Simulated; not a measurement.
# AlCl3, CAM-B3LYP: a self-consistent calculation at fixed positions

Program: an electronic-structure code (development build), plane waves with its own PAW datasets. The system is an isolated atom, molecule or cluster in a periodic box.

## Input

Lengths are in Å, energies in eV and positions fractional. Keys for the starting density, mixing and convergence are left out.

```yaml
crystal:
  lattice:
    - [15.528919, 0.0, 0.0]
    - [0.0, 15.528919, 0.0]
    - [0.0, 0.0, 15.528919]
  atoms:
    - { symbol: Al, position: [0.5, 0.5, 0.5] }
    - { symbol: Cl, position: [0.6450785, 0.5, 0.5] }
    - { symbol: Cl, position: [0.42746075, 0.625641666, 0.5] }
    - { symbol: Cl, position: [0.42746075, 0.374358334, 0.5] }
kpoints:
  mp_grid: { grid: [1, 1, 1], shift: [0, 0, 0] }
magnetization:
  spin_polarized: false
scf:
  occupations: { method: fermi_dirac, width: 0.0122 }
hamiltonian:
  pseudopotentials: { kind: paw }
  xc: cam_b3lyp
basis:
  ecutwfc: 420
```

## Result

- Free energy: -3800.9456 eV per cell, -950.2364 eV per atom (its zero depends on the PAW datasets)
- Valence electrons: 24
- k-points at the start of the run: 1
- Spin: not polarised

Electrons near each atom are the smooth valence density's integral over a sphere (radii in Å: Al 1.40, Cl 1.28). The spheres may overlap, only waves up to 11 Å⁻¹ are summed, and the values aren't ionic charges.

| Atom | Electrons |
|---|---|
| Al 1 | 1.96 |
| Cl 2 | 6.17 |
| Cl 3 | 6.17 |
| Cl 4 | 6.17 |

Long-wave Fourier components of the smooth valence density, as its integral over the cell times exp(-iG·r), in electrons:

| h k l | d, Å | Re | Im |
|---|---|---|---|
| 0 0 1 | 15.529 | -23.3 | 0.00 |
| 0 1 0 | 15.529 | -19.1 | 0.00 |
| 1 0 0 | 15.529 | -19.1 | -0.61 |
| 0 1 1 | 10.981 | 18.5 | 0.00 |
| 0 1 -1 | 10.981 | 18.5 | 0.00 |
| 1 0 1 | 10.981 | 18.5 | 0.60 |
| 1 0 -1 | 10.981 | 18.5 | 0.60 |
| 1 1 0 | 10.981 | 14.9 | -1.14 |
| 1 -1 0 | 10.981 | 14.9 | -1.14 |
| 1 1 1 | 8.966 | -14.4 | 1.10 |
| 1 1 -1 | 8.966 | -14.4 | 1.10 |
| 1 -1 1 | 8.966 | -14.4 | 1.10 |
| 1 -1 -1 | 8.966 | -14.4 | 1.10 |
| 0 0 2 | 7.764 | 21.2 | 0.00 |

This state isn't known to be the ground state.
